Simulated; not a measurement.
# PrSi2Os2, r2SCAN +U: a self-consistent calculation at fixed positions

Program: an electronic-structure code (development build), plane waves with its own PAW datasets. The cell is strained, with displaced atoms. It was generated, and needn't be a real material.

## Input

Lengths are in Å, energies in eV and positions fractional. Keys for the starting density, mixing and convergence are left out.

```yaml
crystal:
  lattice:
    - [-0.054454, 4.309512, -0.003431]
    - [4.291505, -0.054454, 0.069773]
    - [2.035649, 2.131604, -5.009993]
  atoms:
    - { symbol: Pr, position: [0.006417, 0.998903, 0.998336], spin: 2.0 }
    - { symbol: Si, position: [0.364314, 0.369271, 0.25835], spin: 0.0 }
    - { symbol: Si, position: [0.613372, 0.641798, 0.74562], spin: 0.0 }
    - { symbol: Os, position: [0.751269, 0.250299, 0.496562], spin: 2.0 }
    - { symbol: Os, position: [0.248277, 0.73468, 0.496717], spin: 2.0 }
kpoints:
  mp_grid: { grid: [5, 5, 4], shift: [0.5, 0.0, 0.0] }
magnetization:
  spin_polarized: true
scf:
  occupations: { method: fermi_dirac }
hamiltonian:
  pseudopotentials: { kind: paw }
  xc: r2scan
  hubbard:
    projectors: all-electron-ortho-atomic
    sites: [{ species: Pr, l: f, u_eff: 4.59 }]
basis:
  ecutwfc: 500
```

## Result

- Free energy: -31025.0451 eV per cell, -6205.0090 eV per atom (its zero depends on the PAW datasets)
- Energy extrapolated to zero smearing: -31024.9968 eV per cell
- Valence electrons: 53
- k-points at the start of the run: 51
- Spin: collinear
- Total spin moment of the cell: about 2.1 μB

Electrons near each atom are the smooth valence density's integral over a sphere (radii in Å: Pr 1.40, Si 1.40, Os 1.40). The spheres may overlap, only waves up to 11 Å⁻¹ are summed, and the values aren't ionic charges. The spin moments are the program's own, from other spheres that don't overlap.

| Atom | Electrons | Spin moment, μB |
|---|---|---|
| Pr 1 | 10.32 | 2.04 |
| Si 2 | 3.83 | 0.00 |
| Si 3 | 3.75 | 0.00 |
| Os 4 | 14.94 | -0.02 |
| Os 5 | 14.95 | -0.02 |

Eigenvalues of the Hubbard occupation matrices (spin up; spin down):

- Pr 1 4f: 0.01 0.01 0.01 0.01 0.02 0.99 1.00; 0.00 0.00 0.01 0.01 0.01 0.01 0.01

Long-wave Fourier components of the smooth valence density, as the integral over the cell of the density times exp(-iG·r), in electrons:

| h k l | d, Å | Re | Im |
|---|---|---|---|
| 0 0 1 | 5.041 | -17.0 | -0.46 |
| 0 1 0 | 3.994 | 4.03 | 0.09 |
| 1 0 1 | 3.963 | 4.87 | -0.39 |
| 1 0 0 | 3.961 | 5.15 | -0.51 |
| 0 1 1 | 3.901 | 5.92 | 0.34 |
| 1 -1 0 | 3.079 | -10.7 | 0.87 |
| 1 1 1 | 3.002 | -10.5 | -1.37 |
| 0 1 -1 | 2.688 | 6.64 | -0.03 |
| 1 -1 1 | 2.656 | 20.2 | -0.60 |
| 1 0 2 | 2.651 | 5.80 | -0.03 |
| 1 0 -1 | 2.649 | 5.43 | -0.14 |
| 1 1 0 | 2.605 | 19.7 | 0.61 |
| 0 1 2 | 2.604 | 4.59 | -0.01 |
| 1 -1 -1 | 2.600 | 19.7 | -1.30 |

This state isn't known to be the ground state. An open f shell has many self-consistent states, and a run often ends in a higher one.
